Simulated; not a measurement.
# Ir2Li2Ga8, PBEsol: a self-consistent calculation at fixed positions

Program: an electronic-structure code (development build), plane waves with its own PAW datasets. The cell is a known structure type with other elements put in, then strained and with its atoms displaced. It was generated, and needn't be a real material.

## Input

Lengths are in Å, energies in eV and positions fractional. Keys for the starting density, mixing and convergence are left out.

```yaml
crystal:
  lattice:
    - [0.037276, 5.839859, 0.059972]
    - [5.882041, 0.037276, -0.049288]
    - [3.002081, 2.886949, -5.027912]
  atoms:
    - { symbol: Ir, position: [0.251282, 0.256281, 0.495372] }
    - { symbol: Ir, position: [0.765085, 0.762595, 0.485611] }
    - { symbol: Li, position: [0.996688, 0.007415, 0.998118] }
    - { symbol: Li, position: [0.486791, 0.500968, 0.992914] }
    - { symbol: Ga, position: [0.705881, 0.511527, 0.271906] }
    - { symbol: Ga, position: [0.523612, 0.009539, 0.269539] }
    - { symbol: Ga, position: [0.041303, 0.204045, 0.276572] }
    - { symbol: Ga, position: [0.204121, 0.705318, 0.276183] }
    - { symbol: Ga, position: [0.791044, 0.299717, 0.73791] }
    - { symbol: Ga, position: [0.985297, 0.789783, 0.73736] }
    - { symbol: Ga, position: [0.473195, 0.979017, 0.724132] }
    - { symbol: Ga, position: [0.287913, 0.469616, 0.731843] }
kpoints:
  mp_grid: { grid: [4, 4, 4], shift: [0.0, 0.0, 0.0] }
magnetization:
  spin_polarized: false
scf:
  occupations: { method: methfessel_paxton, width: 0.0135 }
  lower_state_search: "off"
hamiltonian:
  pseudopotentials: { kind: paw }
  xc: pbesol
basis:
  ecutwfc: 420
```

## Result

- Free energy: -53952.5729 eV per cell, -4496.0477 eV per atom (its zero depends on the PAW datasets)
- Energy extrapolated to zero smearing: -53952.5729 eV per cell
- Valence electrons: 144
- k-points at the start of the run: 36
- Spin: not polarised

Electrons near each atom are the smooth valence density's integral over a sphere (radii in Å: Ir 1.40, Li 1.40, Ga 1.40). The spheres may overlap, only waves up to 11 Å⁻¹ are summed, and the values aren't ionic charges.

| Atom | Electrons |
|---|---|
| Ir 1 | 16.56 |
| Ir 2 | 16.47 |
| Li 3 | 3.54 |
| Li 4 | 3.48 |
| Ga 5 | 12.29 |
| Ga 6 | 12.36 |
| Ga 7 | 12.47 |
| Ga 8 | 12.44 |
| Ga 9 | 12.31 |
| Ga 10 | 12.33 |
| Ga 11 | 12.31 |
| Ga 12 | 12.30 |

Long-wave Fourier components of the smooth valence density, as its integral over the cell times exp(-iG·r), in electrons:

| h k l | d, Å | Re | Im |
|---|---|---|---|
| 0 1 1 | 5.116 | 0.58 | -1.01 |
| 1 0 0 | 5.096 | 1.43 | -2.31 |
| 0 1 0 | 5.040 | 0.09 | -0.41 |
| 0 0 1 | 5.032 | -34.3 | -1.34 |
| 1 0 1 | 5.005 | -0.17 | 1.62 |
| 1 1 1 | 4.171 | 5.40 | -0.08 |
| 1 -1 0 | 4.117 | 4.98 | -0.79 |
| 1 -1 -1 | 3.228 | -15.6 | 1.98 |
| 1 1 0 | 3.215 | -15.5 | 1.71 |
| 1 1 2 | 3.207 | -13.9 | 2.81 |
| 1 -1 1 | 3.146 | -13.0 | -2.43 |
| 0 2 1 | 2.941 | -4.67 | -1.86 |
| 0 1 2 | 2.936 | -0.19 | -1.01 |
| 1 0 -1 | 2.935 | -0.88 | 0.54 |

This state isn't known to be the ground state.
